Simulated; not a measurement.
# I2P2O8Li2, a composed functional: a self-consistent calculation at fixed positions

Program: an electronic-structure code (development build), plane waves with its own PAW datasets. The cell is a known structure type with other elements put in, then strained and with its atoms displaced. It was generated, and needn't be a real material.

## Input

Lengths are in Å, energies in eV and positions fractional. Keys for the starting density, mixing and convergence are left out.

```yaml
crystal:
  lattice:
    - [4.841475, -0.025129, 0.00354]
    - [-0.025129, 4.762594, -0.013618]
    - [0.006202, -0.023862, 8.593163]
  atoms:
    - { symbol: I, position: [0.489718, 0.983162, 0.168285] }
    - { symbol: I, position: [0.014509, 0.483442, 0.839001] }
    - { symbol: P, position: [0.00078, 0.476464, 0.259463] }
    - { symbol: P, position: [0.493966, 0.010849, 0.744913] }
    - { symbol: O, position: [0.174641, 0.320352, 0.140094] }
    - { symbol: O, position: [0.325551, 0.812422, 0.864229] }
    - { symbol: O, position: [0.82634, 0.697731, 0.135379] }
    - { symbol: O, position: [0.681584, 0.209706, 0.878322] }
    - { symbol: O, position: [0.164462, 0.681938, 0.376905] }
    - { symbol: O, position: [0.690025, 0.780814, 0.633632] }
    - { symbol: O, position: [0.793019, 0.31929, 0.357326] }
    - { symbol: O, position: [0.297984, 0.191942, 0.626558] }
    - { symbol: Li, position: [0.503746, 0.501371, 0.511708] }
    - { symbol: Li, position: [0.005845, 0.989077, 0.49443] }
kpoints:
  mp_grid: { grid: [4, 4, 2], shift: [0.5, 0.0, 0.0] }
magnetization:
  spin_polarized: false
scf:
  occupations: { method: fermi_dirac, width: 0.0452 }
  lower_state_search: "off"
hamiltonian:
  pseudopotentials: { kind: paw }
  xc: { exchange: pbe, correlation: vwn5 }
basis:
  ecutwfc: 420
```

## Result

- Free energy: -21707.2618 eV per cell, -1550.5187 eV per atom (its zero depends on the PAW datasets)
- Energy extrapolated to zero smearing: -21707.2397 eV per cell
- Valence electrons: 98
- k-points at the start of the run: 16
- Spin: not polarised

Electrons near each atom are the smooth valence density's integral over a sphere (radii in Å: I 1.40, P 1.39, O 0.95, Li 1.40). The spheres may overlap, only waves up to 11 Å⁻¹ are summed, and the values aren't ionic charges.

| Atom | Electrons |
|---|---|
| I 1 | 14.92 |
| I 2 | 14.99 |
| P 3 | 8.88 |
| P 4 | 7.21 |
| O 5 | 5.89 |
| O 6 | 5.80 |
| O 7 | 5.70 |
| O 8 | 5.70 |
| O 9 | 5.82 |
| O 10 | 5.69 |
| O 11 | 5.91 |
| O 12 | 5.76 |
| Li 13 | 3.17 |
| Li 14 | 3.05 |

Long-wave Fourier components of the smooth valence density, as its integral over the cell times exp(-iG·r), in electrons:

| h k l | d, Å | Re | Im |
|---|---|---|---|
| 0 0 1 | 8.593 | 9.98 | -0.86 |
| 1 0 0 | 4.841 | 0.85 | -1.72 |
| 0 1 0 | 4.762 | -2.21 | -0.03 |
| 0 0 2 | 4.296 | -16.8 | 0.52 |
| 1 0 1 | 4.221 | 1.16 | 3.38 |
| 1 0 -1 | 4.215 | -1.24 | -3.83 |
| 0 1 -1 | 4.175 | -0.95 | 4.88 |
| 0 1 1 | 4.155 | 1.50 | -6.67 |
| 1 -1 0 | 3.413 | -26.8 | 0.62 |
| 1 1 0 | 3.377 | -27.5 | -2.61 |
| 1 0 2 | 3.216 | 0.03 | 18.0 |
| 1 0 -2 | 3.211 | 0.70 | -17.4 |
| 0 1 -2 | 3.199 | -2.64 | 18.9 |
| 0 1 2 | 3.181 | 2.28 | -17.8 |

This state isn't known to be the ground state.
